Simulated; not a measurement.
# O8Mn2W2, PBE: a self-consistent calculation at fixed positions

Program: an electronic-structure code (development build), plane waves with its own PAW datasets. The cell matches entry 8103833 of the Crystallography Open Database, at 1.017 times its volume per atom.

## Input

Lengths are in Å, energies in eV and positions fractional. Keys for the starting density, mixing and convergence are left out.

```yaml
crystal:
  lattice:
    - [4.847057, 0.0, 0.0]
    - [0.0, 5.792333, 0.0]
    - [0.076758, 0.0, 4.997305]
  atoms:
    - { symbol: O, position: [0.2528, 0.3776, 0.108] }
    - { symbol: O, position: [0.7472, 0.3776, 0.392] }
    - { symbol: O, position: [0.7472, 0.6224, 0.892] }
    - { symbol: O, position: [0.2528, 0.6224, 0.608] }
    - { symbol: O, position: [0.21, 0.0987, 0.5568] }
    - { symbol: O, position: [0.79, 0.0987, 0.9432] }
    - { symbol: O, position: [0.79, 0.9013, 0.4432] }
    - { symbol: O, position: [0.21, 0.9013, 0.0568] }
    - { symbol: Mn, position: [0.5, 0.6804, 0.25] }
    - { symbol: Mn, position: [0.5, 0.3196, 0.75] }
    - { symbol: W, position: [0.0, 0.1815, 0.25] }
    - { symbol: W, position: [0.0, 0.8185, 0.75] }
kpoints:
  mp_grid: { grid: [4, 3, 4], shift: [0.5, 0.5, 0.5] }
magnetization:
  spin_polarized: false
scf:
  occupations: { method: fermi_dirac }
  lower_state_search: "off"
hamiltonian:
  pseudopotentials: { kind: paw }
  xc: pbe
basis:
  ecutwfc: 420
```

## Result

- Free energy: -33105.3443 eV per cell, -2758.7787 eV per atom (its zero depends on the PAW datasets)
- Energy extrapolated to zero smearing: -33105.0912 eV per cell
- Valence electrons: 106
- k-points at the start of the run: 16
- Spin: not polarised

Electrons near each atom are the smooth valence density's integral over a sphere (radii in Å: O 0.95, Mn 1.40, W 1.40). The spheres may overlap, only waves up to 11 Å⁻¹ are summed, and the values aren't ionic charges.

| Atom | Electrons |
|---|---|
| O 1 | 5.74 |
| O 2 | 5.74 |
| O 3 | 5.74 |
| O 4 | 5.74 |
| O 5 | 5.75 |
| O 6 | 5.75 |
| O 7 | 5.75 |
| O 8 | 5.75 |
| Mn 9 | 14.17 |
| Mn 10 | 14.17 |
| W 11 | 13.54 |
| W 12 | 13.54 |

Long-wave Fourier components of the smooth valence density, as its integral over the cell times exp(-iG·r), in electrons:

| h k l | d, Å | Re | Im |
|---|---|---|---|
| 0 1 0 | 5.792 | 0.33 | 0.00 |
| 1 0 0 | 4.846 | 0.37 | 0.00 |
| 0 1 1 | 3.784 | 0.30 | 0.00 |
| 0 1 -1 | 3.784 | -0.30 | 0.00 |
| 1 1 0 | 3.717 | 21.2 | 0.00 |
| 1 -1 0 | 3.717 | 21.2 | 0.00 |
| 1 1 1 | 2.999 | -30.8 | 0.00 |
| 1 -1 1 | 2.999 | 30.8 | 0.00 |
| 1 1 -1 | 2.966 | 30.1 | 0.00 |
| 1 -1 -1 | 2.966 | -30.1 | 0.00 |
| 0 2 0 | 2.896 | -15.8 | 0.00 |
| 0 2 1 | 2.506 | -7.89 | 0.00 |
| 0 2 -1 | 2.506 | 7.89 | 0.00 |
| 0 0 2 | 2.499 | -14.7 | 0.00 |

This state isn't known to be the ground state.
